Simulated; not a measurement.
# Ir3NaSc2, a composed functional: a self-consistent calculation at fixed positions

Program: an electronic-structure code (development build), plane waves with its own PAW datasets. The cell is a crystal's, with a point defect. It was generated, and needn't be a real material.

## Input

Lengths are in Å, energies in eV and positions fractional. Keys for the starting density, mixing and convergence are left out.

```yaml
crystal:
  lattice:
    - [0.046451, 3.626001, 3.659491]
    - [3.782412, 0.028705, 3.677238]
    - [3.775582, 3.636918, 0.035534]
  atoms:
    - { symbol: Ir, position: [0.602079, 0.638762, 0.596204] }
    - { symbol: Na, position: [0.122879, 0.619447, 0.6138] }
    - { symbol: Ir, position: [0.605314, 0.656662, 0.107944] }
    - { symbol: Ir, position: [0.622807, 0.113142, 0.651636] }
    - { symbol: Sc, position: [0.037128, 0.99893, 0.003928] }
    - { symbol: Sc, position: [0.275587, 0.215603, 0.255215] }
kpoints:
  mp_grid: { grid: [4, 4, 4], shift: [0.5, 0.0, 0.0] }
magnetization:
  spin_polarized: false
scf:
  occupations: { method: fermi_dirac }
  lower_state_search: "off"
hamiltonian:
  pseudopotentials: { kind: paw }
  xc: { exchange: r2scan, correlation: pbe }
basis:
  ecutwfc: 500
```

## Result

- Free energy: -41610.4402 eV per cell, -6935.0734 eV per atom (its zero depends on the PAW datasets)
- Energy extrapolated to zero smearing: -41610.3574 eV per cell
- Valence electrons: 82
- k-points at the start of the run: 32
- Spin: not polarised

Electrons near each atom are the smooth valence density's integral over a sphere (radii in Å: Ir 1.40, Na 1.40, Sc 1.40). The spheres may overlap, only waves up to 11 Å⁻¹ are summed, and the values aren't ionic charges.

| Atom | Electrons |
|---|---|
| Ir 1 | 16.22 |
| Na 2 | 9.15 |
| Ir 3 | 16.34 |
| Ir 4 | 16.30 |
| Sc 5 | 9.54 |
| Sc 6 | 9.56 |

Long-wave Fourier components of the smooth valence density, as its integral over the cell times exp(-iG·r), in electrons:

| h k l | d, Å | Re | Im |
|---|---|---|---|
| 1 1 1 | 4.284 | -9.03 | -6.72 |
| 0 1 0 | 4.239 | -1.45 | 9.65 |
| 0 0 1 | 4.229 | -6.08 | 6.51 |
| 1 0 0 | 4.213 | -17.9 | 9.58 |
| 0 1 1 | 3.755 | 4.22 | 3.18 |
| 1 1 0 | 3.650 | -1.74 | -6.63 |
| 1 0 1 | 3.617 | -1.43 | -4.56 |
| 1 2 1 | 2.636 | 8.29 | -1.73 |
| 1 1 2 | 2.619 | 8.94 | -7.27 |
| 1 0 -1 | 2.599 | 12.9 | -0.45 |
| 1 -1 0 | 2.591 | 11.9 | 1.90 |
| 2 1 1 | 2.575 | 12.9 | -6.49 |
| 0 1 -1 | 2.563 | 8.86 | -0.40 |
| 1 2 2 | 2.268 | 15.6 | -16.9 |

This state isn't known to be the ground state.
